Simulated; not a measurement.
# LaS2Rb, PBE: a self-consistent calculation at fixed positions

Program: an electronic-structure code (development build), plane waves with its own PAW datasets. The cell is strained, with displaced atoms. It was generated, and needn't be a real material.

## Input

Lengths are in Å, energies in eV and positions fractional. Keys for the starting density, mixing and convergence are left out.

```yaml
crystal:
  lattice:
    - [4.383199, 0.025622, -0.008943]
    - [-2.16941, 3.669543, -0.007099]
    - [-2.200114, 1.19087, 7.51619]
  atoms:
    - { symbol: La, position: [0.459748, 0.565298, 0.457098] }
    - { symbol: S, position: [0.294996, 0.764799, 0.713989] }
    - { symbol: S, position: [0.758287, 0.26973, 0.334096] }
    - { symbol: Rb, position: [0.006264, 0.017566, 0.976839] }
kpoints:
  mp_grid: { grid: [5, 5, 3], shift: [0.0, 0.0, 0.5] }
magnetization:
  spin_polarized: false
scf:
  occupations: { method: gaussian, width: 0.0855 }
  lower_state_search: "off"
hamiltonian:
  pseudopotentials: { kind: paw }
  xc: pbe
basis:
  ecutwfc: 420
```

## Result

- Free energy: -11328.1329 eV per cell, -2832.0332 eV per atom (its zero depends on the PAW datasets)
- Energy extrapolated to zero smearing: -11328.1329 eV per cell
- Valence electrons: 32
- k-points at the start of the run: 38
- Spin: not polarised

Electrons near each atom are the smooth valence density's integral over a sphere (radii in Å: La 1.40, S 1.32, Rb 1.40). The spheres may overlap, only waves up to 11 Å⁻¹ are summed, and the values aren't ionic charges.

| Atom | Electrons |
|---|---|
| La 1 | 8.29 |
| S 2 | 5.30 |
| S 3 | 5.52 |
| Rb 4 | 7.48 |

Long-wave Fourier components of the smooth valence density, as its integral over the cell times exp(-iG·r), in electrons:

| h k l | d, Å | Re | Im |
|---|---|---|---|
| 0 0 1 | 7.515 | -5.07 | -0.55 |
| 0 0 2 | 3.758 | 4.65 | 5.99 |
| 1 0 0 | 3.730 | -0.85 | -1.43 |
| 1 -1 -1 | 3.696 | 3.85 | -2.16 |
| 0 1 0 | 3.638 | 0.19 | 1.55 |
| 1 0 -1 | 3.596 | 4.01 | -0.89 |
| 1 -1 0 | 3.555 | 2.19 | 3.95 |
| 0 1 1 | 3.494 | 3.87 | 1.05 |
| 1 0 1 | 3.133 | 13.5 | 0.83 |
| 1 -1 -2 | 3.121 | 12.1 | 0.49 |
| 0 1 -1 | 3.091 | 12.9 | -3.50 |
| 1 0 -2 | 2.909 | 3.97 | 0.29 |
| 1 -1 1 | 2.881 | 2.84 | -2.50 |
| 0 1 2 | 2.843 | 3.28 | -1.13 |

This state isn't known to be the ground state.
